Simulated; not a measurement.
# O5Tl6F2C2, r2SCAN: a self-consistent calculation at fixed positions

Program: an electronic-structure code (development build), plane waves with its own PAW datasets. The cell is a crystal's, with a point defect. It was generated, and needn't be a real material.

## Input

Lengths are in Å, energies in eV and positions fractional. Keys for the starting density, mixing and convergence are left out.

```yaml
crystal:
  lattice:
    - [4.065179, 6.439225, 0.167304]
    - [-3.601647, 6.229437, 0.029273]
    - [0.111545, 0.092097, 6.121184]
  atoms:
    - { symbol: O, position: [0.668934, 0.50597, 0.251288] }
    - { symbol: O, position: [0.323437, 0.497721, 0.758249] }
    - { symbol: O, position: [0.179341, 0.821781, 0.749424] }
    - { symbol: O, position: [0.007096, 0.300334, 0.255894] }
    - { symbol: O, position: [0.994075, 0.688171, 0.745574] }
    - { symbol: Tl, position: [0.256932, 0.911104, 0.249396] }
    - { symbol: Tl, position: [0.749343, 0.090129, 0.739232] }
    - { symbol: Tl, position: [0.841252, 0.743596, 0.264658] }
    - { symbol: Tl, position: [0.16, 0.255155, 0.75091] }
    - { symbol: F, position: [0.496986, 0.999115, 0.997122] }
    - { symbol: F, position: [0.501371, 0.988406, 0.493729] }
    - { symbol: C, position: [0.831027, 0.316416, 0.252588] }
    - { symbol: C, position: [0.170072, 0.676264, 0.749894] }
    - { symbol: Tl, position: [0.397664, 0.352252, 0.260847] }
    - { symbol: Tl, position: [0.589811, 0.64602, 0.759791] }
kpoints:
  mp_grid: { grid: [3, 3, 3], shift: [0.0, 0.5, 0.0] }
magnetization:
  spin_polarized: false
scf:
  occupations: { method: gaussian, width: 0.0175 }
  lower_state_search: "off"
hamiltonian:
  pseudopotentials: { kind: paw }
  xc: r2scan
basis:
  ecutwfc: 500
```

## Result

- Free energy: -73714.2189 eV per cell, -4914.2813 eV per atom (its zero depends on the PAW datasets)
- Energy extrapolated to zero smearing: -73714.2189 eV per cell
- Valence electrons: 130
- k-points at the start of the run: 14
- Spin: not polarised

Electrons near each atom are the smooth valence density's integral over a sphere (radii in Å: O 0.95, Tl 1.40, F 0.96, C 1.06). The spheres may overlap, only waves up to 11 Å⁻¹ are summed, and the values aren't ionic charges.

| Atom | Electrons |
|---|---|
| O 1 | 5.81 |
| O 2 | 5.98 |
| O 3 | 6.34 |
| O 4 | 5.89 |
| O 5 | 5.94 |
| Tl 6 | 11.13 |
| Tl 7 | 11.13 |
| Tl 8 | 11.14 |
| Tl 9 | 11.14 |
| F 10 | 6.66 |
| F 11 | 6.67 |
| C 12 | 4.81 |
| C 13 | 7.00 |
| Tl 14 | 11.11 |
| Tl 15 | 11.13 |

Long-wave Fourier components of the smooth valence density, as its integral over the cell times exp(-iG·r), in electrons:

| h k l | d, Å | Re | Im |
|---|---|---|---|
| 1 0 0 | 6.737 | -8.41 | -5.99 |
| 0 1 0 | 6.370 | 2.29 | 5.32 |
| 1 1 0 | 6.324 | -9.66 | -0.85 |
| 0 0 1 | 6.116 | -1.89 | 5.50 |
| 1 0 1 | 4.636 | 4.33 | 1.26 |
| 1 1 1 | 4.461 | -11.1 | 4.26 |
| 0 1 -1 | 4.444 | 5.33 | -1.48 |
| 1 0 -1 | 4.428 | -6.20 | -3.70 |
| 0 1 1 | 4.381 | -6.38 | 1.59 |
| 1 1 -1 | 4.334 | 12.3 | -7.43 |
| 1 -1 0 | 3.825 | 2.12 | -2.46 |
| 2 1 0 | 3.795 | 0.07 | -2.11 |
| 1 2 0 | 3.598 | -6.52 | 2.61 |
| 2 0 0 | 3.369 | -6.06 | -2.61 |

This state isn't known to be the ground state.
